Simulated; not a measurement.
# Pt4V2, a composed functional: a self-consistent calculation at fixed positions

Program: an electronic-structure code (development build), plane waves with its own PAW datasets. The cell is a known structure type with other elements put in, then strained and with its atoms displaced. It was generated, and needn't be a real material.

## Input

Lengths are in Å, energies in eV and positions fractional. Keys for the starting density, mixing and convergence are left out.

```yaml
crystal:
  lattice:
    - [0.004395, 3.443575, 3.395862]
    - [3.431074, -0.021582, 3.421839]
    - [3.435324, 3.473802, -0.025832]
  atoms:
    - { symbol: Pt, position: [0.637788, 0.626143, 0.611679] }
    - { symbol: Pt, position: [0.128822, 0.62377, 0.63072] }
    - { symbol: Pt, position: [0.639397, 0.62539, 0.123266] }
    - { symbol: Pt, position: [0.62396, 0.115067, 0.631945] }
    - { symbol: V, position: [0.005375, 0.997432, 0.011444] }
    - { symbol: V, position: [0.24668, 0.259899, 0.245779] }
kpoints:
  mp_grid: { grid: [5, 5, 5], shift: [0.0, 0.5, 0.0] }
magnetization:
  spin_polarized: false
scf:
  occupations: { method: fermi_dirac, width: 0.0404 }
  lower_state_search: "off"
hamiltonian:
  pseudopotentials: { kind: paw }
  xc: { exchange: slater, correlation: pbe }
basis:
  ecutwfc: 420
```

## Result

- Free energy: -54288.0868 eV per cell, -9048.0145 eV per atom (its zero depends on the PAW datasets)
- Energy extrapolated to zero smearing: -54288.0663 eV per cell
- Valence electrons: 98
- k-points at the start of the run: 63
- Spin: not polarised

Electrons near each atom are the smooth valence density's integral over a sphere (radii in Å: Pt 1.40, V 1.40). The spheres may overlap, only waves up to 11 Å⁻¹ are summed, and the values aren't ionic charges.

| Atom | Electrons |
|---|---|
| Pt 1 | 17.93 |
| Pt 2 | 17.94 |
| Pt 3 | 17.90 |
| Pt 4 | 17.89 |
| V 5 | 12.14 |
| V 6 | 12.13 |

Long-wave Fourier components of the smooth valence density, as its integral over the cell times exp(-iG·r), in electrons:

| h k l | d, Å | Re | Im |
|---|---|---|---|
| 0 0 1 | 3.996 | -8.61 | 8.27 |
| 0 1 0 | 3.989 | -8.97 | 9.74 |
| 1 1 1 | 3.956 | -9.73 | -8.75 |
| 1 0 0 | 3.950 | -7.31 | 9.81 |
| 1 0 1 | 3.469 | 1.25 | -1.47 |
| 0 1 1 | 3.431 | 0.25 | -0.15 |
| 1 1 0 | 3.421 | -2.80 | 0.29 |
| 0 1 -1 | 2.455 | 13.8 | -1.22 |
| 1 1 2 | 2.442 | 13.7 | -2.03 |
| 1 -1 0 | 2.436 | 13.7 | -0.39 |
| 1 2 1 | 2.423 | 13.6 | -2.79 |
| 1 0 -1 | 2.423 | 13.6 | 0.03 |
| 2 1 1 | 2.418 | 13.5 | -0.62 |
| 1 0 2 | 2.097 | 14.9 | 14.7 |

This state isn't known to be the ground state.
